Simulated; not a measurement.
# TbBi2ClO4, PBE: a self-consistent calculation at fixed positions

Program: an electronic-structure code (development build), plane waves with its own PAW datasets. The cell is strained, with displaced atoms. It was generated, and needn't be a real material.

## Input

Lengths are in Å, energies in eV and positions fractional. Keys for the starting density, mixing and convergence are left out.

```yaml
crystal:
  lattice:
    - [3.977633, -0.000376, -0.000836]
    - [-0.000376, 3.977608, -0.00064]
    - [-0.001929, -0.001476, 9.175832]
  atoms:
    - { symbol: Tb, position: [0.996775, 0.985932, 0.99137] }
    - { symbol: Bi, position: [0.478363, 0.468412, 0.715568] }
    - { symbol: Bi, position: [0.466997, 0.499711, 0.294453] }
    - { symbol: Cl, position: [0.030189, 0.003375, 0.503686] }
    - { symbol: O, position: [0.479174, 0.003006, 0.842976] }
    - { symbol: O, position: [0.990048, 0.508043, 0.842336] }
    - { symbol: O, position: [0.514246, 0.002248, 0.156614] }
    - { symbol: O, position: [0.012771, 0.517686, 0.15568] }
kpoints:
  mp_grid: { grid: [5, 5, 2], shift: [0.5, 0.5, 0.5] }
magnetization:
  spin_polarized: false
scf:
  occupations: { method: fermi_dirac }
  lower_state_search: "off"
hamiltonian:
  pseudopotentials: { kind: paw }
  xc: pbe
basis:
  ecutwfc: 420
```

## Result

- Free energy: -38085.7649 eV per cell, -4760.7206 eV per atom (its zero depends on the PAW datasets)
- Energy extrapolated to zero smearing: -38085.3985 eV per cell
- Valence electrons: 80
- k-points at the start of the run: 25
- Spin: not polarised

Electrons near each atom are the smooth valence density's integral over a sphere (radii in Å: Tb 1.40, Bi 1.40, Cl 1.28, O 0.95). The spheres may overlap, only waves up to 11 Å⁻¹ are summed, and the values aren't ionic charges.

| Atom | Electrons |
|---|---|
| Tb 1 | 16.76 |
| Bi 2 | 12.63 |
| Bi 3 | 12.58 |
| Cl 4 | 6.17 |
| O 5 | 5.64 |
| O 6 | 5.63 |
| O 7 | 5.57 |
| O 8 | 5.59 |

Long-wave Fourier components of the smooth valence density, as its integral over the cell times exp(-iG·r), in electrons:

| h k l | d, Å | Re | Im |
|---|---|---|---|
| 0 0 1 | 9.176 | 17.4 | 1.34 |
| 0 0 2 | 4.588 | -7.48 | 2.45 |
| 1 0 0 | 3.978 | -0.86 | -4.30 |
| 0 1 0 | 3.978 | -0.93 | -0.18 |
| 1 0 -1 | 3.650 | 13.7 | 1.11 |
| 0 1 -1 | 3.650 | 11.4 | 1.20 |
| 0 1 1 | 3.649 | 15.3 | 2.80 |
| 1 0 1 | 3.649 | 13.2 | 2.36 |
| 0 0 3 | 3.059 | 0.79 | 0.93 |
| 1 0 -2 | 3.006 | 27.9 | 1.66 |
| 0 1 -2 | 3.006 | 29.1 | 1.91 |
| 0 1 2 | 3.005 | 28.1 | 2.29 |
| 1 0 2 | 3.005 | 29.2 | 2.23 |
| 1 -1 0 | 2.813 | 11.4 | -1.21 |

This state isn't known to be the ground state.
